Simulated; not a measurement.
# Pr2Ge3Zn6, PBE: a self-consistent calculation at fixed positions

Program: an electronic-structure code (development build), plane waves with its own PAW datasets. The cell is a slab in vacuum. It was generated, and needn't be a real material.

## Input

Lengths are in Å, energies in eV and positions fractional. Keys for the starting density, mixing and convergence are left out.

```yaml
crystal:
  lattice:
    - [4.310905, 0.0, 0.0]
    - [-0.519502, 7.816902, 0.0]
    - [0.0, 0.0, 22.35352752]
  atoms:
    - { symbol: Pr, position: [0.93788, 0.981454, 0.57756581] }
    - { symbol: Pr, position: [0.973668, 0.470982, 0.47855033] }
    - { symbol: Ge, position: [0.504039, 0.344926, 0.38053274] }
    - { symbol: Ge, position: [0.48497, 0.282479, 0.55568223] }
    - { symbol: Ge, position: [0.467346, 0.777124, 0.49104031] }
    - { symbol: Zn, position: [0.509294, 0.684757, 0.38030909] }
    - { symbol: Zn, position: [0.479944, 0.119238, 0.46446447] }
    - { symbol: Zn, position: [0.429637, 0.618232, 0.58665374] }
    - { symbol: Zn, position: [0.003036, 0.152143, 0.38025318] }
    - { symbol: Zn, position: [0.929995, 0.405596, 0.61974682] }
    - { symbol: Zn, position: [0.974462, 0.873085, 0.43070108] }
kpoints:
  mp_grid: { grid: [4, 3, 1], shift: [0.5, 0.0, 0.0] }
magnetization:
  spin_polarized: false
scf:
  occupations: { method: fermi_dirac }
  lower_state_search: "off"
hamiltonian:
  pseudopotentials: { kind: paw }
  xc: pbe
efield:
  axis: 3
  dipole_correction: true
basis:
  ecutwfc: 420
```

## Result

- Free energy: -46666.5116 eV per cell, -4242.4101 eV per atom (its zero depends on the PAW datasets)
- Energy extrapolated to zero smearing: -46665.9583 eV per cell
- Valence electrons: 140
- k-points at the start of the run: 6
- Spin: not polarised

Electrons near each atom are the smooth valence density's integral over a sphere (radii in Å: Pr 1.40, Ge 1.40, Zn 1.40). The spheres may overlap, only waves up to 11 Å⁻¹ are summed, and the values aren't ionic charges.

| Atom | Electrons |
|---|---|
| Pr 1 | 10.33 |
| Pr 2 | 10.40 |
| Ge 3 | 12.86 |
| Ge 4 | 13.00 |
| Ge 5 | 13.03 |
| Zn 6 | 11.04 |
| Zn 7 | 11.25 |
| Zn 8 | 11.15 |
| Zn 9 | 11.14 |
| Zn 10 | 11.04 |
| Zn 11 | 11.26 |

Long-wave Fourier components of the smooth valence density, as the integral over the cell of the density times exp(-iG·r), in electrons:

| h k l | d, Å | Re | Im |
|---|---|---|---|
| 0 0 1 | 22.354 | -120 | -10.9 |
| 0 0 2 | 11.177 | 68.9 | 14.8 |
| 0 1 0 | 7.817 | -7.36 | -8.73 |
| 0 0 3 | 7.451 | -12.4 | -9.56 |
| 0 1 1 | 7.379 | 3.71 | -1.26 |
| 0 1 -1 | 7.379 | 4.41 | 12.0 |
| 0 1 2 | 6.406 | 2.79 | 13.5 |
| 0 1 -2 | 6.406 | 4.42 | -8.52 |
| 0 0 4 | 5.588 | -26.0 | -0.46 |
| 0 1 3 | 5.393 | -6.55 | -21.6 |
| 0 1 -3 | 5.393 | -14.3 | 2.01 |
| 0 1 4 | 4.546 | 3.93 | 21.8 |
| 0 1 -4 | 4.546 | 19.7 | 2.78 |
| 0 0 5 | 4.471 | 35.2 | 7.86 |

This state isn't known to be the ground state. Spin polarisation was switched off, and a magnetic state may lie much lower.
